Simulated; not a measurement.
# MnGeIr, r2SCAN: a self-consistent calculation at fixed positions

Program: an electronic-structure code (development build), plane waves with its own PAW datasets. The cell is a known structure type with other elements put in, then strained and with its atoms displaced. It was generated, and needn't be a real material.

## Input

Lengths are in Å, energies in eV and positions fractional. Keys for the starting density, mixing and convergence are left out.

```yaml
crystal:
  lattice:
    - [0.044408, 3.044973, 2.955422]
    - [2.862672, 0.175407, 2.824423]
    - [2.993479, 3.04478, 0.0446]
  atoms:
    - { symbol: Mn, position: [0.995451, 0.994777, 0.00927] }
    - { symbol: Ge, position: [0.246275, 0.255542, 0.243499] }
    - { symbol: Ir, position: [0.477355, 0.510458, 0.502501] }
kpoints:
  mp_grid: { grid: [5, 6, 5], shift: [0.5, 0.0, 0.0] }
magnetization:
  spin_polarized: false
scf:
  occupations: { method: fermi_dirac }
  lower_state_search: "off"
hamiltonian:
  pseudopotentials: { kind: paw }
  xc: r2scan
basis:
  ecutwfc: 500
```

## Result

- Free energy: -20153.9177 eV per cell, -6717.9726 eV per atom (its zero depends on the PAW datasets)
- Energy extrapolated to zero smearing: -20153.8180 eV per cell
- Valence electrons: 46
- k-points at the start of the run: 76
- Spin: not polarised

Electrons near each atom are the smooth valence density's integral over a sphere (radii in Å: Mn 1.40, Ge 1.40, Ir 1.40). The spheres may overlap, only waves up to 11 Å⁻¹ are summed, and the values aren't ionic charges.

| Atom | Electrons |
|---|---|
| Mn 1 | 14.48 |
| Ge 2 | 13.54 |
| Ir 3 | 16.04 |

Long-wave Fourier components of the smooth valence density, as its integral over the cell times exp(-iG·r), in electrons:

| h k l | d, Å | Re | Im |
|---|---|---|---|
| 1 1 1 | 3.456 | -0.32 | 9.76 |
| 1 0 0 | 3.392 | 0.37 | -11.6 |
| 0 0 1 | 3.389 | 0.43 | -10.8 |
| 0 1 0 | 3.192 | -0.14 | -8.86 |
| 1 0 1 | 2.949 | 10.4 | 0.31 |
| 0 1 1 | 2.901 | 10.2 | -1.11 |
| 1 1 0 | 2.863 | 10.1 | 1.46 |
| 1 1 2 | 2.134 | 22.0 | 0.38 |
| 2 1 1 | 2.120 | 21.7 | 1.92 |
| 1 0 -1 | 2.072 | 21.2 | 1.50 |
| 1 -1 0 | 2.008 | 20.4 | 1.58 |
| 1 2 1 | 2.005 | 20.5 | 0.20 |
| 0 1 -1 | 1.994 | 20.3 | -0.16 |
| 2 1 2 | 1.828 | 2.78 | -7.74 |

This state isn't known to be the ground state.
